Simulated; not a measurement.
# TaCuN2, ωPBEh: a self-consistent calculation at fixed positions

Program: an electronic-structure code (development build), plane waves with its own PAW datasets. The cell is strained, with displaced atoms. It was generated, and needn't be a real material.

## Input

Lengths are in Å, energies in eV and positions fractional. Keys for the starting density, mixing and convergence are left out.

```yaml
crystal:
  lattice:
    - [3.161599, 0.002949, -0.002608]
    - [-1.578245, 2.732926, 0.000771]
    - [-0.006537, -1.824072, 5.846063]
  atoms:
    - { symbol: Ta, position: [0.520357, 0.03216, 0.50986] }
    - { symbol: Cu, position: [0.007665, 0.989715, 0.990144], spin: 1.0 }
    - { symbol: "N", position: [0.16616, 0.291482, 0.35855] }
    - { symbol: "N", position: [0.861002, 0.763896, 0.635716] }
kpoints:
  mp_grid: { grid: [4, 4, 2], shift: [0, 0, 0] }
magnetization:
  spin_polarized: true
scf:
  occupations: { method: fermi_dirac, width: 0.0781 }
hamiltonian:
  pseudopotentials: { kind: paw }
  xc: wpbeh
basis:
  ecutwfc: 420
```

## Result

The hybrid ran on the mesh above. Its free energy and density were then corrected to a 7×7×3 mesh, by adding the change that a PBE run showed between the two meshes.

- Free energy: -17316.1809 eV per cell, -4329.0452 eV per atom (its zero depends on the PAW datasets)
- Valence electrons: 42
- k-points at the start of the run: 20
- Spin: collinear, with every site's spin moment under 0.01 μB

Electrons near each atom are the smooth valence density's integral over a sphere (radii in Å: Ta 1.40, Cu 1.40, N 1.02). The spheres may overlap, only waves up to 11 Å⁻¹ are summed, and the values aren't ionic charges.

| Atom | Electrons |
|---|---|
| Ta 1 | 12.18 |
| Cu 2 | 18.33 |
| N 3 | 5.19 |
| N 4 | 5.33 |

Long-wave Fourier components of the smooth valence density, as its integral over the cell times exp(-iG·r), in electrons:

| h k l | d, Å | Re | Im |
|---|---|---|---|
| 0 0 1 | 5.846 | 1.12 | 1.58 |
| 0 0 2 | 2.923 | 19.4 | 0.96 |
| 1 0 0 | 2.706 | 12.0 | -0.25 |
| 1 -1 0 | 2.703 | 13.1 | -1.54 |
| 0 1 -1 | 2.702 | 13.5 | -0.20 |
| 1 0 -1 | 2.616 | 20.5 | -2.04 |
| 0 1 0 | 2.610 | 18.3 | -0.08 |
| 1 -1 1 | 2.610 | 19.0 | -0.60 |
| 1 -1 -1 | 2.322 | 11.8 | -2.00 |
| 1 0 1 | 2.321 | 11.9 | -0.31 |
| 0 1 -2 | 2.321 | 12.2 | -0.05 |
| 1 0 -2 | 2.161 | 3.50 | -1.54 |
| 0 1 1 | 2.156 | 4.81 | 3.12 |
| 1 -1 2 | 2.155 | 4.45 | -0.12 |

This state isn't known to be the ground state.
